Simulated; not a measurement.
# PrCuGa3Pd2NdSi2, r2SCAN: a self-consistent calculation at fixed positions

Program: an electronic-structure code (development build), plane waves with its own PAW datasets. The cell is a stack of two films. It was generated, and needn't be a real material.

## Input

Lengths are in Å, energies in eV and positions fractional. Keys for the starting density, mixing and convergence are left out.

```yaml
crystal:
  lattice:
    - [4.093668, 0.01463, 0.042577]
    - [0.01463, 4.135555, -0.032068]
    - [0.108816, -0.081958, 10.552426]
  atoms:
    - { symbol: Pr, position: [0.415547, 0.204036, 0.194272] }
    - { symbol: Cu, position: [0.953227, 0.69349, 0.297837] }
    - { symbol: Ga, position: [0.350873, 0.760053, 0.406891] }
    - { symbol: Ga, position: [0.85628, 0.228749, 0.393914] }
    - { symbol: Ga, position: [0.905697, 0.729475, 0.090124] }
    - { symbol: Pd, position: [0.164284, 0.635993, 0.591437] }
    - { symbol: Pd, position: [0.652428, 0.127583, 0.60763] }
    - { symbol: Nd, position: [0.52194, 0.595105, 0.815486] }
    - { symbol: Si, position: [0.16469, 0.052411, 0.954366] }
    - { symbol: Si, position: [0.156016, 0.141418, 0.690587] }
kpoints:
  mp_grid: { grid: [5, 4, 2], shift: [0.5, 0.0, 0.5] }
magnetization:
  spin_polarized: false
scf:
  occupations: { method: fermi_dirac }
  lower_state_search: standard
hamiltonian:
  pseudopotentials: { kind: paw }
  xc: r2scan
basis:
  ecutwfc: 500
```

## Result

- Free energy: -47543.2681 eV per cell, -4754.3268 eV per atom (its zero depends on the PAW datasets)
- Energy extrapolated to zero smearing: -47542.9214 eV per cell
- Valence electrons: 129
- k-points at the start of the run: 20
- Spin: not polarised

Electrons near each atom are the smooth valence density's integral over a sphere (radii in Å: Pr 1.40, Cu 1.40, Ga 1.40, Pd 1.40, Nd 1.40, Si 1.40). The spheres may overlap, only waves up to 11 Å⁻¹ are summed, and the values aren't ionic charges.

| Atom | Electrons |
|---|---|
| Pr 1 | 10.56 |
| Cu 2 | 19.40 |
| Ga 3 | 12.82 |
| Ga 4 | 12.40 |
| Ga 5 | 12.36 |
| Pd 6 | 17.81 |
| Pd 7 | 17.77 |
| Nd 8 | 11.64 |
| Si 9 | 3.41 |
| Si 10 | 4.21 |

Long-wave Fourier components of the smooth valence density, as its integral over the cell times exp(-iG·r), in electrons:

| h k l | d, Å | Re | Im |
|---|---|---|---|
| 0 0 1 | 10.550 | -31.8 | -13.8 |
| 0 0 2 | 5.275 | -6.91 | -7.14 |
| 0 1 0 | 4.135 | -6.32 | 21.5 |
| 1 0 0 | 4.093 | 10.1 | 3.46 |
| 0 1 -1 | 3.870 | -11.8 | 2.98 |
| 1 0 1 | 3.843 | 2.53 | -18.1 |
| 0 1 1 | 3.830 | 8.46 | 1.04 |
| 1 0 -1 | 3.789 | -6.63 | 24.6 |
| 0 0 3 | 3.517 | 14.0 | 7.12 |
| 0 1 -2 | 3.279 | 12.6 | 4.44 |
| 1 0 2 | 3.267 | 0.14 | -2.30 |
| 0 1 2 | 3.230 | -0.41 | -8.45 |
| 1 0 -2 | 3.202 | 0.92 | -3.98 |
| 1 1 0 | 2.920 | 6.36 | 27.4 |

This state isn't known to be the ground state.
